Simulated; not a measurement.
# As4BrO6K, r2SCAN: a self-consistent calculation at fixed positions

Program: an electronic-structure code (development build), plane waves with its own PAW datasets. The cell is a known structure type with other elements put in, at an estimated volume, with no exact symmetry. It was generated, and needn't be a real material.

## Input

Lengths are in Å, energies in eV and positions fractional. Keys for the starting density, mixing and convergence are left out.

```yaml
crystal:
  lattice:
    - [2.7063764, 4.5531188, -0.00294695]
    - [-2.62042254, 4.50349264, -0.07853926]
    - [0.1289107, -0.08022869, 9.08828969]
  atoms:
    - { symbol: As, position: [0.328366, 0.333255, 0.207568] }
    - { symbol: As, position: [0.686799, 0.643997, 0.204102] }
    - { symbol: As, position: [0.334842, 0.303331, 0.810941] }
    - { symbol: As, position: [0.650228, 0.681732, 0.786857] }
    - { symbol: Br, position: [0.023152, 0.980054, 0.989848] }
    - { symbol: O, position: [0.469178, 0.482319, 0.304078] }
    - { symbol: O, position: [0.468772, 0.024695, 0.321017] }
    - { symbol: O, position: [0.007853, 0.501486, 0.298807] }
    - { symbol: O, position: [0.992919, 0.481305, 0.698755] }
    - { symbol: O, position: [0.522588, 0.962069, 0.688022] }
    - { symbol: O, position: [0.444131, 0.501011, 0.668671] }
    - { symbol: K, position: [0.981436, 0.002426, 0.502199] }
kpoints:
  mp_grid: { grid: [4, 4, 2], shift: [0.5, 0.0, 0.5] }
magnetization:
  spin_polarized: false
scf:
  occupations: { method: fermi_dirac }
  lower_state_search: "off"
hamiltonian:
  pseudopotentials: { kind: paw }
  xc: r2scan
basis:
  ecutwfc: 500
```

## Result

- Free energy: -27203.2276 eV per cell, -2266.9356 eV per atom (its zero depends on the PAW datasets)
- Energy extrapolated to zero smearing: -27203.2276 eV per cell
- Valence electrons: 112
- k-points at the start of the run: 16
- Spin: not polarised

Electrons near each atom are the smooth valence density's integral over a sphere (radii in Å: As 1.40, Br 1.40, O 0.95, K 1.40). The spheres may overlap, only waves up to 11 Å⁻¹ are summed, and the values aren't ionic charges.

| Atom | Electrons |
|---|---|
| As 1 | 16.42 |
| As 2 | 14.54 |
| As 3 | 14.37 |
| As 4 | 15.58 |
| Br 5 | 6.06 |
| O 6 | 5.98 |
| O 7 | 5.73 |
| O 8 | 5.95 |
| O 9 | 5.77 |
| O 10 | 5.96 |
| O 11 | 5.62 |
| K 12 | 7.78 |

Long-wave Fourier components of the smooth valence density, as its integral over the cell times exp(-iG·r), in electrons:

| h k l | d, Å | Re | Im |
|---|---|---|---|
| 0 0 1 | 9.084 | 1.27 | -0.04 |
| 1 0 0 | 4.629 | -22.5 | -3.34 |
| 0 1 0 | 4.552 | -21.8 | -1.62 |
| 0 0 2 | 4.542 | -50.7 | 0.47 |
| 1 1 0 | 4.527 | -25.6 | 1.16 |
| 1 0 1 | 4.150 | -4.49 | -2.93 |
| 0 1 -1 | 4.125 | -1.79 | -5.72 |
| 1 0 -1 | 4.098 | -2.46 | 0.49 |
| 1 1 -1 | 4.082 | -8.74 | 0.15 |
| 1 1 1 | 4.023 | -3.21 | -2.19 |
| 0 1 1 | 4.016 | -7.75 | 4.00 |
| 0 1 -2 | 3.271 | 28.7 | -3.52 |
| 1 0 2 | 3.268 | 33.4 | -0.45 |
| 1 1 -2 | 3.236 | 36.6 | 4.09 |

This state isn't known to be the ground state.
